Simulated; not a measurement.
# ZnYbRh3, r2SCAN: a self-consistent calculation at fixed positions

Program: an electronic-structure code (development build), plane waves with its own PAW datasets. The cell is a known structure type with other elements put in, at an estimated volume. It was generated, and needn't be a real material.

## Input

Lengths are in Å, energies in eV and positions fractional. Keys for the starting density, mixing and convergence are left out.

```yaml
crystal:
  lattice:
    - [4.245554, 0.0, 0.0]
    - [0.0, 4.245554, 0.0]
    - [0.0, 0.0, 4.245554]
  atoms:
    - { symbol: Zn, position: [0.5, 0.5, 0.5] }
    - { symbol: Yb, position: [0.0, 0.0, 0.0] }
    - { symbol: Rh, position: [0.0, 0.5, 0.5] }
    - { symbol: Rh, position: [0.5, 0.0, 0.5] }
    - { symbol: Rh, position: [0.5, 0.5, 0.0] }
kpoints:
  mp_grid: { grid: [4, 4, 4], shift: [0.5, 0.5, 0.5] }
magnetization:
  spin_polarized: false
scf:
  occupations: { method: cold, width: 0.0122 }
  lower_state_search: standard
hamiltonian:
  pseudopotentials: { kind: paw }
  xc: r2scan
basis:
  ecutwfc: 500
```

## Result

- Free energy: -36374.3542 eV per cell, -7274.8708 eV per atom (its zero depends on the PAW datasets)
- Energy extrapolated to zero smearing: -36374.3537 eV per cell
- Valence electrons: 87
- k-points at the start of the run: 4
- Spin: not polarised

Electrons near each atom are the smooth valence density's integral over a sphere (radii in Å: Zn 1.40, Yb 1.40, Rh 1.40). The spheres may overlap, only waves up to 11 Å⁻¹ are summed, and the values aren't ionic charges.

| Atom | Electrons |
|---|---|
| Zn 1 | 14.05 |
| Yb 2 | 22.11 |
| Rh 3 | 16.64 |
| Rh 4 | 16.64 |
| Rh 5 | 16.64 |

Long-wave Fourier components of the smooth valence density, as its integral over the cell times exp(-iG·r), in electrons:

| h k l | d, Å | Re | Im |
|---|---|---|---|
| 0 0 1 | 4.246 | -3.87 | 0.00 |
| 0 1 0 | 4.246 | -3.87 | 0.00 |
| 1 0 0 | 4.246 | -3.87 | 0.00 |
| 0 1 1 | 3.002 | 14.1 | 0.00 |
| 0 1 -1 | 3.002 | 14.1 | 0.00 |
| 1 0 1 | 3.002 | 14.1 | 0.00 |
| 1 0 -1 | 3.002 | 14.1 | 0.00 |
| 1 1 0 | 3.002 | 14.1 | 0.00 |
| 1 -1 0 | 3.002 | 14.1 | 0.00 |
| 1 1 1 | 2.451 | 33.2 | 0.00 |
| 1 1 -1 | 2.451 | 33.2 | 0.00 |
| 1 -1 1 | 2.451 | 33.2 | 0.00 |
| 1 -1 -1 | 2.451 | 33.2 | 0.00 |
| 0 0 2 | 2.123 | 41.1 | 0.00 |

This state isn't known to be the ground state.
